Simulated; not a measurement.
# ZrCl, LDA: a self-consistent calculation at fixed positions

Program: an electronic-structure code (development build), plane waves with its own PAW datasets. The cell is a known structure type with other elements put in, at an estimated volume. It was generated, and needn't be a real material.

## Input

Lengths are in Å, energies in eV and positions fractional. Keys for the starting density, mixing and convergence are left out.

```yaml
crystal:
  lattice:
    - [0.0, 2.781211, 2.781211]
    - [2.781211, 0.0, 2.781211]
    - [2.781211, 2.781211, 0.0]
  atoms:
    - { symbol: Zr, position: [0.0, 0.0, 0.0] }
    - { symbol: Cl, position: [0.5, 0.5, 0.5] }
kpoints:
  mp_grid: { grid: [6, 6, 6], shift: [0.0, 0.0, 0.0] }
magnetization:
  spin_polarized: false
scf:
  occupations: { method: fermi_dirac }
  lower_state_search: "off"
hamiltonian:
  pseudopotentials: { kind: paw }
  xc: lda
basis:
  ecutwfc: 420
```

## Result

- Free energy: -5122.1200 eV per cell, -2561.0600 eV per atom (its zero depends on the PAW datasets)
- Energy extrapolated to zero smearing: -5122.0922 eV per cell
- Valence electrons: 19
- k-points at the start of the run: 16
- Spin: not polarised

Electrons near each atom are the smooth valence density's integral over a sphere (radii in Å: Zr 1.40, Cl 1.28). The spheres may overlap, only waves up to 11 Å⁻¹ are summed, and the values aren't ionic charges.

| Atom | Electrons |
|---|---|
| Zr 1 | 9.95 |
| Cl 2 | 6.29 |

Long-wave Fourier components of the smooth valence density, as its integral over the cell times exp(-iG·r), in electrons:

| h k l | d, Å | Re | Im |
|---|---|---|---|
| 0 0 1 | 3.212 | 2.62 | 0.00 |
| 0 1 0 | 3.212 | 2.62 | 0.00 |
| 1 0 0 | 3.212 | 2.62 | 0.00 |
| 1 1 1 | 3.212 | 2.62 | 0.00 |
| 0 1 1 | 2.781 | 8.38 | 0.00 |
| 1 0 1 | 2.781 | 8.38 | 0.00 |
| 1 1 0 | 2.781 | 8.38 | 0.00 |
| 0 1 -1 | 1.967 | 4.43 | 0.00 |
| 1 0 -1 | 1.967 | 4.43 | 0.00 |
| 1 1 2 | 1.967 | 4.43 | 0.00 |
| 1 2 1 | 1.967 | 4.43 | 0.00 |
| 1 -1 0 | 1.967 | 4.43 | 0.00 |
| 2 1 1 | 1.967 | 4.43 | 0.00 |
| 0 1 2 | 1.677 | 1.46 | 0.00 |

This state isn't known to be the ground state.
